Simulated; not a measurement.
# EuBaCr2O5, PBE: a self-consistent calculation at fixed positions

Program: an electronic-structure code (development build), plane waves with its own PAW datasets. The cell is a known structure type with other elements put in, at an estimated volume. It was generated, and needn't be a real material.

## Input

Lengths are in Å, energies in eV and positions fractional. Keys for the starting density, mixing and convergence are left out.

```yaml
crystal:
  lattice:
    - [3.99797038, 0.0, 0.0]
    - [0.0, 3.99312164, 0.0]
    - [0.0, 0.0, 7.7137804]
  atoms:
    - { symbol: Eu, position: [0.0, 0.0, 0.5], spin: 7.0 }
    - { symbol: Ba, position: [0.0, 0.0, 0.0], spin: 0.0 }
    - { symbol: Cr, position: [0.5, 0.5, 0.2578], spin: -3.0 }
    - { symbol: Cr, position: [0.5, 0.5, 0.7422], spin: 3.0 }
    - { symbol: O, position: [0.5, 0.5, 0.0], spin: 0.0 }
    - { symbol: O, position: [0.5, 0.0, 0.3048], spin: 0.0 }
    - { symbol: O, position: [0.5, 0.0, 0.6952], spin: 0.0 }
    - { symbol: O, position: [0.0, 0.5, 0.3047], spin: 0.0 }
    - { symbol: O, position: [0.0, 0.5, 0.6953], spin: 0.0 }
kpoints:
  mp_grid: { grid: [5, 5, 3], shift: [0.5, 0.0, 0.5] }
magnetization:
  spin_polarized: true
scf:
  occupations: { method: methfessel_paxton, width: 0.1038 }
hamiltonian:
  pseudopotentials: { kind: paw }
  xc: pbe
basis:
  ecutwfc: 420
```

## Result

- Free energy: -24317.2689 eV per cell, -2701.9188 eV per atom (its zero depends on the PAW datasets)
- Energy extrapolated to zero smearing: -24317.2678 eV per cell
- Valence electrons: 85
- k-points at the start of the run: 18
- Spin: collinear
- Total spin moment of the cell: about 6.4 μB

Electrons near each atom are the smooth valence density's integral over a sphere (radii in Å: Eu 1.40, Ba 1.40, Cr 1.40, O 0.95). The spheres may overlap, only waves up to 11 Å⁻¹ are summed, and the values aren't ionic charges. The spin moments are the program's own, from other spheres that don't overlap.

| Atom | Electrons | Spin moment, μB |
|---|---|---|
| Eu 1 | 14.77 | 6.27 |
| Ba 2 | 7.38 | 0.00 |
| Cr 3 | 13.69 | -2.38 |
| Cr 4 | 13.68 | 2.39 |
| O 5 | 5.67 | 0.00 |
| O 6 | 5.67 | -0.04 |
| O 7 | 5.67 | 0.00 |
| O 8 | 5.67 | -0.04 |
| O 9 | 5.67 | 0.00 |

Long-wave Fourier components of the smooth valence density, as its integral over the cell times exp(-iG·r), in electrons:

| h k l | d, Å | Re | Im |
|---|---|---|---|
| 0 0 1 | 7.714 | -10.3 | 0.00 |
| 1 0 0 | 3.998 | -9.60 | 0.00 |
| 0 1 0 | 3.993 | -9.60 | 0.00 |
| 0 0 2 | 3.857 | -15.3 | 0.00 |
| 1 0 1 | 3.550 | -10.6 | 0.00 |
| 1 0 -1 | 3.550 | -10.6 | 0.00 |
| 0 1 1 | 3.546 | -10.6 | 0.00 |
| 0 1 -1 | 3.546 | -10.6 | 0.00 |
| 1 1 0 | 2.825 | 17.0 | 0.00 |
| 1 -1 0 | 2.825 | 17.0 | 0.00 |
| 1 0 2 | 2.776 | 25.3 | 0.00 |
| 1 0 -2 | 2.776 | 25.3 | 0.00 |
| 0 1 2 | 2.774 | 25.3 | 0.00 |
| 0 1 -2 | 2.774 | 25.3 | 0.00 |

This state isn't known to be the ground state.
